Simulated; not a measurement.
# Sr2Zn4Cd, PBE: a self-consistent calculation at fixed positions

Program: an electronic-structure code (development build), plane waves with its own PAW datasets. The cell is a crystal's, with a point defect. It was generated, and needn't be a real material.

## Input

Lengths are in Å, energies in eV and positions fractional. Keys for the starting density, mixing and convergence are left out.

```yaml
crystal:
  lattice:
    - [-2.491761, 4.058249, 4.094304]
    - [4.997028, 0.007333, 0.000943]
    - [2.503723, 4.12216, -4.1507]
  atoms:
    - { symbol: Sr, position: [0.330118, 0.070462, 0.16366] }
    - { symbol: Sr, position: [0.67246, 0.897119, 0.803238] }
    - { symbol: Zn, position: [0.299703, 0.404674, 0.590211] }
    - { symbol: Zn, position: [0.874814, 0.316364, 0.208734] }
    - { symbol: Zn, position: [0.736604, 0.675161, 0.396883] }
    - { symbol: Zn, position: [0.135587, 0.63664, 0.805374] }
    - { symbol: Cd, position: [0.037752, 0.590053, 0.497769] }
kpoints:
  mp_grid: { grid: [3, 4, 3], shift: [0.5, 0.0, 0.5] }
magnetization:
  spin_polarized: false
scf:
  occupations: { method: fermi_dirac }
  lower_state_search: "off"
hamiltonian:
  pseudopotentials: { kind: paw }
  xc: pbe
basis:
  ecutwfc: 420
```

## Result

- Free energy: -28614.3702 eV per cell, -4087.7672 eV per atom (its zero depends on the PAW datasets)
- Energy extrapolated to zero smearing: -28614.3127 eV per cell
- Valence electrons: 88
- k-points at the start of the run: 19
- Spin: not polarised

Electrons near each atom are the smooth valence density's integral over a sphere (radii in Å: Sr 1.40, Zn 1.40, Cd 1.40). The spheres may overlap, only waves up to 11 Å⁻¹ are summed, and the values aren't ionic charges.

| Atom | Electrons |
|---|---|
| Sr 1 | 8.08 |
| Sr 2 | 8.02 |
| Zn 3 | 11.61 |
| Zn 4 | 11.14 |
| Zn 5 | 11.71 |
| Zn 6 | 11.79 |
| Cd 7 | 19.93 |

Long-wave Fourier components of the smooth valence density, as its integral over the cell times exp(-iG·r), in electrons:

| h k l | d, Å | Re | Im |
|---|---|---|---|
| 0 0 1 | 5.847 | -22.5 | -0.59 |
| 1 0 0 | 5.768 | 20.4 | -4.12 |
| 0 1 0 | 4.274 | -25.9 | 11.5 |
| 1 -1 -1 | 4.273 | 9.26 | 2.94 |
| 0 1 1 | 4.270 | 12.2 | -14.8 |
| 1 -1 0 | 4.259 | -16.9 | 0.52 |
| 1 0 -1 | 4.123 | -25.3 | 4.21 |
| 1 0 1 | 4.090 | 3.75 | -0.08 |
| 1 -1 -2 | 2.976 | 2.58 | -7.30 |
| 0 1 -1 | 2.973 | 31.1 | -5.84 |
| 0 1 2 | 2.969 | -35.7 | 6.84 |
| 1 -1 1 | 2.962 | -13.7 | 2.05 |
| 1 1 0 | 2.956 | -22.1 | 13.0 |
| 2 -1 -1 | 2.951 | -1.66 | 1.88 |

This state isn't known to be the ground state.
